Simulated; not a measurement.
# Zr4C12, r2SCAN: a self-consistent calculation at fixed positions

Program: an electronic-structure code (development build), plane waves with its own PAW datasets. The cell is a known structure type with other elements put in, at an estimated volume. It was generated, and needn't be a real material.

## Input

Lengths are in Å, energies in eV and positions fractional. Keys for the starting density, mixing and convergence are left out.

```yaml
crystal:
  lattice:
    - [2.374752, 4.113191, 0.0]
    - [-2.374752, 4.113191, 0.0]
    - [0.0, 0.0, 7.936423]
  atoms:
    - { symbol: Zr, position: [0.3333, 0.3334, 0.25] }
    - { symbol: Zr, position: [0.6666, 0.6667, 0.75] }
    - { symbol: Zr, position: [0.0, 0.0, 0.0] }
    - { symbol: Zr, position: [0.0, 0.0, 0.5] }
    - { symbol: C, position: [0.5, 0.5, 0.0] }
    - { symbol: C, position: [0.5, 0.0, 0.5] }
    - { symbol: C, position: [0.0, 0.5, 0.0] }
    - { symbol: C, position: [0.5, 0.5, 0.5] }
    - { symbol: C, position: [0.5, 0.0, 0.0] }
    - { symbol: C, position: [0.0, 0.5, 0.5] }
    - { symbol: C, position: [0.833, 0.833, 0.25] }
    - { symbol: C, position: [0.167, 0.666, 0.75] }
    - { symbol: C, position: [0.334, 0.833, 0.25] }
    - { symbol: C, position: [0.167, 0.167, 0.75] }
    - { symbol: C, position: [0.833, 0.334, 0.25] }
    - { symbol: C, position: [0.666, 0.167, 0.75] }
kpoints:
  mp_grid: { grid: [5, 5, 3], shift: [0.0, 0.0, 0.0] }
magnetization:
  spin_polarized: false
scf:
  occupations: { method: fermi_dirac, width: 0.0156 }
  lower_state_search: "off"
hamiltonian:
  pseudopotentials: { kind: paw }
  xc: r2scan
basis:
  ecutwfc: 500
```

## Result

- Free energy: -19770.3787 eV per cell, -1235.6487 eV per atom (its zero depends on the PAW datasets)
- Energy extrapolated to zero smearing: -19770.3768 eV per cell
- Valence electrons: 96
- k-points at the start of the run: 18
- Spin: not polarised

Electrons near each atom are the smooth valence density's integral over a sphere (radii in Å: Zr 1.40, C 1.06). The spheres may overlap, only waves up to 11 Å⁻¹ are summed, and the values aren't ionic charges.

| Atom | Electrons |
|---|---|
| Zr 1 | 10.41 |
| Zr 2 | 10.41 |
| Zr 3 | 10.43 |
| Zr 4 | 10.43 |
| C 5 | 3.47 |
| C 6 | 3.47 |
| C 7 | 3.47 |
| C 8 | 3.47 |
| C 9 | 3.47 |
| C 10 | 3.47 |
| C 11 | 3.49 |
| C 12 | 3.49 |
| C 13 | 3.49 |
| C 14 | 3.49 |
| C 15 | 3.49 |
| C 16 | 3.49 |

Long-wave Fourier components of the smooth valence density, as its integral over the cell times exp(-iG·r), in electrons:

| h k l | d, Å | Re | Im |
|---|---|---|---|
| 0 1 0 | 4.113 | 5.02 | 0.00 |
| 1 0 0 | 4.113 | 5.02 | 0.00 |
| 1 1 0 | 4.113 | 5.02 | 0.00 |
| 0 0 2 | 3.968 | -0.03 | 0.00 |
| 0 1 1 | 3.652 | -7.84 | 0.00 |
| 0 1 -1 | 3.652 | 7.84 | 0.00 |
| 1 0 1 | 3.652 | -7.84 | 0.00 |
| 1 0 -1 | 3.652 | 7.84 | 0.00 |
| 1 1 1 | 3.652 | 7.84 | 0.00 |
| 1 1 -1 | 3.652 | -7.84 | 0.00 |
| 0 1 2 | 2.856 | 10.3 | 0.00 |
| 0 1 -2 | 2.856 | 10.3 | 0.00 |
| 1 0 2 | 2.856 | 10.3 | 0.00 |
| 1 0 -2 | 2.856 | 10.3 | 0.00 |

This state isn't known to be the ground state.
